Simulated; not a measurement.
# Si2O4, a composed functional: a self-consistent calculation at fixed positions

Program: an electronic-structure code (development build), plane waves with its own PAW datasets. The cell matches entry 9012691 of the Crystallography Open Database, at 1.008 times its volume per atom.

## Input

Lengths are in Å, energies in eV and positions fractional. Keys for the starting density, mixing and convergence are left out.

```yaml
crystal:
  lattice:
    - [4.1887818, 0.0, 0.0]
    - [0.0, 4.1887818, 0.0]
    - [0.0, 0.0, 2.67282644]
  atoms:
    - { symbol: Si, position: [0.0, 0.0, 0.0] }
    - { symbol: Si, position: [0.5, 0.5, 0.5] }
    - { symbol: O, position: [0.30608, 0.30608, 0.0] }
    - { symbol: O, position: [0.19392, 0.80608, 0.5] }
    - { symbol: O, position: [0.69392, 0.69392, 0.0] }
    - { symbol: O, position: [0.80608, 0.19392, 0.5] }
kpoints:
  mp_grid: { grid: [4, 4, 7], shift: [0.5, 0.5, 0.5] }
magnetization:
  spin_polarized: false
scf:
  occupations: { method: fermi_dirac }
  lower_state_search: "off"
hamiltonian:
  pseudopotentials: { kind: paw }
  xc: { exchange: pbe, correlation: pbe }
basis:
  ecutwfc: 420
```

## Result

- Free energy: -3546.9845 eV per cell, -591.1641 eV per atom (its zero depends on the PAW datasets)
- Energy extrapolated to zero smearing: -3546.9845 eV per cell
- Valence electrons: 32
- k-points at the start of the run: 12
- Spin: not polarised

Electrons near each atom are the smooth valence density's integral over a sphere (radii in Å: Si 1.40, O 0.95). The spheres may overlap, only waves up to 11 Å⁻¹ are summed, and the values aren't ionic charges.

| Atom | Electrons |
|---|---|
| Si 1 | 6.47 |
| Si 2 | 6.47 |
| O 3 | 5.99 |
| O 4 | 5.99 |
| O 5 | 5.99 |
| O 6 | 5.99 |

Long-wave Fourier components of the smooth valence density, as its integral over the cell times exp(-iG·r), in electrons:

| h k l | d, Å | Re | Im |
|---|---|---|---|
| 1 1 0 | 2.962 | 3.82 | 0.00 |
| 1 -1 0 | 2.962 | 3.82 | 0.00 |
| 0 1 1 | 2.253 | -4.44 | 0.00 |
| 0 1 -1 | 2.253 | -4.44 | 0.00 |
| 1 0 1 | 2.253 | -4.44 | 0.00 |
| 1 0 -1 | 2.253 | -4.44 | 0.00 |
| 0 2 0 | 2.094 | -9.58 | 0.00 |
| 2 0 0 | 2.094 | -9.58 | 0.00 |
| 1 1 1 | 1.984 | -10.8 | 0.00 |
| 1 1 -1 | 1.984 | -10.8 | 0.00 |
| 1 -1 1 | 1.984 | 10.8 | 0.00 |
| 1 -1 -1 | 1.984 | 10.8 | 0.00 |
| 1 2 0 | 1.873 | 6.91 | 0.00 |
| 1 -2 0 | 1.873 | -6.91 | 0.00 |

This state isn't known to be the ground state.
